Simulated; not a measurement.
# Ba3ZrS7, r2SCAN: a self-consistent calculation at fixed positions

Program: an electronic-structure code (development build), plane waves with its own PAW datasets. The cell is a crystal's, with a point defect. It was generated, and needn't be a real material.

## Input

Lengths are in Å, energies in eV and positions fractional. Keys for the starting density, mixing and convergence are left out.

```yaml
crystal:
  lattice:
    - [0.024287, 5.10355, -0.047342]
    - [5.02151, 0.024287, -0.029212]
    - [2.59742, 2.684691, -12.965393]
  atoms:
    - { symbol: Ba, position: [0.98422, 0.005764, 0.993269] }
    - { symbol: Ba, position: [0.115554, 0.131549, 0.628251] }
    - { symbol: Ba, position: [0.840993, 0.825642, 0.364407] }
    - { symbol: Zr, position: [0.41639, 0.387509, 0.208944] }
    - { symbol: S, position: [0.937339, 0.387828, 0.188434] }
    - { symbol: S, position: [0.381884, 0.860977, 0.207111] }
    - { symbol: S, position: [0.137066, 0.611798, 0.832103] }
    - { symbol: S, position: [0.594517, 0.090465, 0.816138] }
    - { symbol: S, position: [0.271403, 0.315652, 0.382823] }
    - { symbol: S, position: [0.666442, 0.686264, 0.597222] }
    - { symbol: S, position: [0.513694, 0.519944, 0.002764] }
kpoints:
  mp_grid: { grid: [4, 4, 2], shift: [0.5, 0.5, 0.0] }
magnetization:
  spin_polarized: false
scf:
  occupations: { method: cold, width: 0.1673 }
  lower_state_search: "off"
hamiltonian:
  pseudopotentials: { kind: paw }
  xc: r2scan
basis:
  ecutwfc: 500
```

## Result

- Free energy: -28444.0089 eV per cell, -2585.8190 eV per atom (its zero depends on the PAW datasets)
- Energy extrapolated to zero smearing: -28443.9988 eV per cell
- Valence electrons: 84
- k-points at the start of the run: 16
- Spin: not polarised

Electrons near each atom are the smooth valence density's integral over a sphere (radii in Å: Ba 1.40, Zr 1.40, S 1.32). The spheres may overlap, only waves up to 11 Å⁻¹ are summed, and the values aren't ionic charges.

| Atom | Electrons |
|---|---|
| Ba 1 | 7.28 |
| Ba 2 | 7.28 |
| Ba 3 | 7.33 |
| Zr 4 | 10.17 |
| S 5 | 5.41 |
| S 6 | 5.48 |
| S 7 | 4.92 |
| S 8 | 4.92 |
| S 9 | 5.48 |
| S 10 | 5.13 |
| S 11 | 5.10 |

Long-wave Fourier components of the smooth valence density, as its integral over the cell times exp(-iG·r), in electrons:

| h k l | d, Å | Re | Im |
|---|---|---|---|
| 0 0 1 | 12.925 | 5.30 | -12.2 |
| 0 0 2 | 6.462 | -9.19 | -2.33 |
| 1 0 1 | 5.024 | -6.06 | 4.63 |
| 1 0 0 | 4.989 | -0.55 | -4.97 |
| 0 1 1 | 4.940 | -5.44 | 7.03 |
| 0 1 0 | 4.918 | -1.54 | -3.22 |
| 1 0 2 | 4.427 | 4.81 | 9.31 |
| 0 1 2 | 4.360 | -0.16 | 7.69 |
| 1 0 -1 | 4.355 | 0.81 | -6.95 |
| 0 1 -1 | 4.317 | 0.42 | -9.63 |
| 0 0 3 | 4.308 | 1.75 | 10.8 |
| 1 0 3 | 3.666 | 11.2 | 0.45 |
| 0 1 3 | 3.623 | 8.96 | 0.15 |
| 1 0 -2 | 3.599 | 7.43 | 2.58 |

This state isn't known to be the ground state.
